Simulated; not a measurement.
# Ga2Pt2Sc2, r2SCAN: a self-consistent calculation at fixed positions

Program: an electronic-structure code (development build), plane waves with its own PAW datasets. The cell is a known structure type with other elements put in, then strained and with its atoms displaced. It was generated, and needn't be a real material.

## Input

Lengths are in Å, energies in eV and positions fractional. Keys for the starting density, mixing and convergence are left out.

```yaml
crystal:
  lattice:
    - [4.566158, 0.040287, 0.002121]
    - [-2.248189, 3.981382, 0.03902]
    - [0.002732, 0.059626, 5.90939]
  atoms:
    - { symbol: Ga, position: [0.326552, 0.654041, 0.751383] }
    - { symbol: Ga, position: [0.669226, 0.336171, 0.257492] }
    - { symbol: Pt, position: [0.334305, 0.665851, 0.254361] }
    - { symbol: Pt, position: [0.667244, 0.33021, 0.750801] }
    - { symbol: Sc, position: [0.993226, 0.00376, 0.993983] }
    - { symbol: Sc, position: [0.988434, 0.000208, 0.509457] }
kpoints:
  mp_grid: { grid: [5, 5, 3], shift: [0.0, 0.0, 0.0] }
magnetization:
  spin_polarized: false
scf:
  occupations: { method: fermi_dirac, width: 0.0831 }
  lower_state_search: "off"
hamiltonian:
  pseudopotentials: { kind: paw }
  xc: r2scan
basis:
  ecutwfc: 500
```

## Result

- Free energy: -36941.7226 eV per cell, -6156.9538 eV per atom (its zero depends on the PAW datasets)
- Energy extrapolated to zero smearing: -36941.7033 eV per cell
- Valence electrons: 84
- k-points at the start of the run: 38
- Spin: not polarised

Electrons near each atom are the smooth valence density's integral over a sphere (radii in Å: Ga 1.40, Pt 1.40, Sc 1.40). The spheres may overlap, only waves up to 11 Å⁻¹ are summed, and the values aren't ionic charges.

| Atom | Electrons |
|---|---|
| Ga 1 | 12.12 |
| Ga 2 | 12.09 |
| Pt 3 | 17.03 |
| Pt 4 | 17.06 |
| Sc 5 | 9.47 |
| Sc 6 | 9.49 |

Long-wave Fourier components of the smooth valence density, as its integral over the cell times exp(-iG·r), in electrons:

| h k l | d, Å | Re | Im |
|---|---|---|---|
| 0 0 1 | 5.909 | -0.79 | 0.91 |
| 0 1 0 | 4.000 | -9.12 | -0.70 |
| 1 0 0 | 3.996 | -7.94 | 0.83 |
| 1 -1 0 | 3.936 | -8.22 | 1.51 |
| 0 1 1 | 3.344 | 4.97 | 0.39 |
| 1 0 1 | 3.326 | -3.43 | 0.64 |
| 1 0 -1 | 3.294 | 4.01 | -1.32 |
| 1 -1 -1 | 3.290 | -3.30 | -0.51 |
| 0 1 -1 | 3.282 | -4.17 | -0.44 |
| 1 -1 1 | 3.262 | 3.87 | 0.66 |
| 0 0 2 | 2.954 | -27.3 | 1.44 |
| 0 1 2 | 2.400 | 27.1 | -0.73 |
| 1 0 2 | 2.388 | 25.6 | -0.26 |
| 1 -1 -2 | 2.373 | 25.6 | 1.30 |

This state isn't known to be the ground state.
